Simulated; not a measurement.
# RhNaH3, PBE with spin-orbit coupling: a self-consistent calculation at fixed positions

Program: an electronic-structure code (development build), plane waves with its own PAW datasets. The cell is a known structure type with other elements put in, at an estimated volume. It was generated, and needn't be a real material.

## Input

Lengths are in Å, energies in eV and positions fractional. Keys for the starting density, mixing and convergence are left out.

```yaml
crystal:
  lattice:
    - [3.478356, 0.0, 0.0]
    - [0.0, 3.478356, 0.0]
    - [0.0, 0.0, 3.478356]
  atoms:
    - { symbol: Rh, position: [0.0, 0.0, 0.0], spin: 1, spin_axis: [0.0, 0.0, 1.0] }
    - { symbol: Na, position: [0.5, 0.5, 0.5] }
    - { symbol: H, position: [0.5, 0.0, 0.0] }
    - { symbol: H, position: [0.0, 0.5, 0.0] }
    - { symbol: H, position: [0.0, 0.0, 0.5] }
kpoints:
  mp_grid: { grid: [5, 5, 5], shift: [0.5, 0.5, 0.5] }
magnetization:
  noncollinear: true
  spin_orbit: true
scf:
  occupations: { method: fermi_dirac }
hamiltonian:
  pseudopotentials: { kind: paw_fr }
  xc: pbe
basis:
  ecutwfc: 420
```

## Result

- Free energy: -7940.1715 eV per cell, -1588.0343 eV per atom (its zero depends on the PAW datasets)
- Energy extrapolated to zero smearing: -7940.1695 eV per cell
- Valence electrons: 29
- k-points at the start of the run: 18
- Spin: spinor wavefunctions, with every site's spin moment under 0.01 μB

Electrons near each atom are the smooth valence density's integral over a sphere (radii in Å: Rh 1.40, Na 1.40, H 0.66). The spheres may overlap, only waves up to 11 Å⁻¹ are summed, and the values aren't ionic charges.

| Atom | Electrons |
|---|---|
| Rh 1 | 16.63 |
| Na 2 | 8.46 |
| H 3 | 0.72 |
| H 4 | 0.72 |
| H 5 | 0.72 |

Long-wave Fourier components of the smooth valence density, as its integral over the cell times exp(-iG·r), in electrons:

| h k l | d, Å | Re | Im |
|---|---|---|---|
| 0 0 1 | 3.478 | 5.64 | 0.00 |
| 0 1 0 | 3.478 | 5.64 | 0.00 |
| 1 0 0 | 3.478 | 5.64 | 0.00 |
| 0 1 1 | 2.460 | 14.3 | 0.00 |
| 0 1 -1 | 2.460 | 14.3 | 0.00 |
| 1 0 1 | 2.460 | 14.3 | 0.00 |
| 1 0 -1 | 2.460 | 14.3 | 0.00 |
| 1 1 0 | 2.460 | 14.3 | 0.00 |
| 1 -1 0 | 2.460 | 14.3 | 0.00 |
| 1 1 1 | 2.008 | 0.08 | 0.00 |
| 1 1 -1 | 2.008 | 0.08 | 0.00 |
| 1 -1 1 | 2.008 | 0.08 | 0.00 |
| 1 -1 -1 | 2.008 | 0.08 | 0.00 |
| 0 0 2 | 1.739 | 10.9 | 0.00 |

This state isn't known to be the ground state.
